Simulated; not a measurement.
# Mo2O8Cl2Fe2, r2SCAN: a self-consistent calculation at fixed positions

Program: an electronic-structure code (development build), plane waves with its own PAW datasets. The cell is disordered. It was generated, and needn't be a real material.

## Input

Lengths are in Å, energies in eV and positions fractional. Keys for the starting density, mixing and convergence are left out.

```yaml
crystal:
  lattice:
    - [3.696874, -4.546687, 0.98485]
    - [6.165884, 1.623784, 0.668458]
    - [-1.074585, 0.374038, 7.144511]
  atoms:
    - { symbol: Mo, position: [0.495748, 0.230203, 0.30309] }
    - { symbol: Mo, position: [0.198272, 0.801701, 0.868042] }
    - { symbol: O, position: [0.342626, 0.883967, 0.21638] }
    - { symbol: O, position: [0.634182, 0.393753, 0.845242] }
    - { symbol: O, position: [0.684786, 0.558134, 0.310622] }
    - { symbol: O, position: [0.852454, 0.875955, 0.484827] }
    - { symbol: O, position: [0.722894, 0.055839, 0.744502] }
    - { symbol: O, position: [0.170012, 0.511923, 0.585926] }
    - { symbol: O, position: [0.989193, 0.247132, 0.168712] }
    - { symbol: O, position: [0.028397, 0.584725, 0.305975] }
    - { symbol: Cl, position: [0.741431, 0.676334, 0.71629] }
    - { symbol: Cl, position: [0.749523, 0.782619, 0.072805] }
    - { symbol: Fe, position: [0.267336, 0.273819, 0.888772] }
    - { symbol: Fe, position: [0.971805, 0.221533, 0.531141] }
kpoints:
  mp_grid: { grid: [4, 3, 3], shift: [0.5, 0.0, 0.0] }
magnetization:
  spin_polarized: false
scf:
  occupations: { method: cold, width: 0.0419 }
  lower_state_search: "off"
hamiltonian:
  pseudopotentials: { kind: paw }
  xc: r2scan
basis:
  ecutwfc: 500
```

## Result

- Free energy: -25572.0436 eV per cell, -1826.5745 eV per atom (its zero depends on the PAW datasets)
- Energy extrapolated to zero smearing: -25572.0433 eV per cell
- Valence electrons: 122
- k-points at the start of the run: 18
- Spin: not polarised

Electrons near each atom are the smooth valence density's integral over a sphere (radii in Å: Mo 1.40, O 0.95, Cl 1.28, Fe 1.40). The spheres may overlap, only waves up to 11 Å⁻¹ are summed, and the values aren't ionic charges.

| Atom | Electrons |
|---|---|
| Mo 1 | 11.68 |
| Mo 2 | 11.74 |
| O 3 | 5.23 |
| O 4 | 5.26 |
| O 5 | 5.19 |
| O 6 | 5.21 |
| O 7 | 5.26 |
| O 8 | 5.29 |
| O 9 | 5.22 |
| O 10 | 5.18 |
| Cl 11 | 5.97 |
| Cl 12 | 5.98 |
| Fe 13 | 14.67 |
| Fe 14 | 14.59 |

Long-wave Fourier components of the smooth valence density, as its integral over the cell times exp(-iG·r), in electrons:

| h k l | d, Å | Re | Im |
|---|---|---|---|
| 0 0 1 | 7.224 | -2.34 | 4.73 |
| 0 1 0 | 5.807 | -2.38 | -15.9 |
| 1 0 0 | 5.381 | 11.3 | -2.31 |
| 1 1 0 | 5.191 | -8.57 | 1.69 |
| 0 1 -1 | 4.627 | 2.11 | 5.97 |
| 0 1 1 | 4.431 | 1.92 | 7.66 |
| 1 0 1 | 4.417 | -8.39 | -9.84 |
| 1 1 1 | 4.228 | -8.65 | 5.85 |
| 1 0 -1 | 4.221 | -20.4 | -21.0 |
| 1 1 -1 | 4.203 | 1.59 | -5.34 |
| 0 0 2 | 3.612 | -8.95 | 17.7 |
| 1 -1 0 | 3.310 | 6.07 | 0.92 |
| 1 2 0 | 3.178 | 4.46 | 5.89 |
| 0 1 -2 | 3.130 | -2.05 | -0.27 |

This state isn't known to be the ground state.
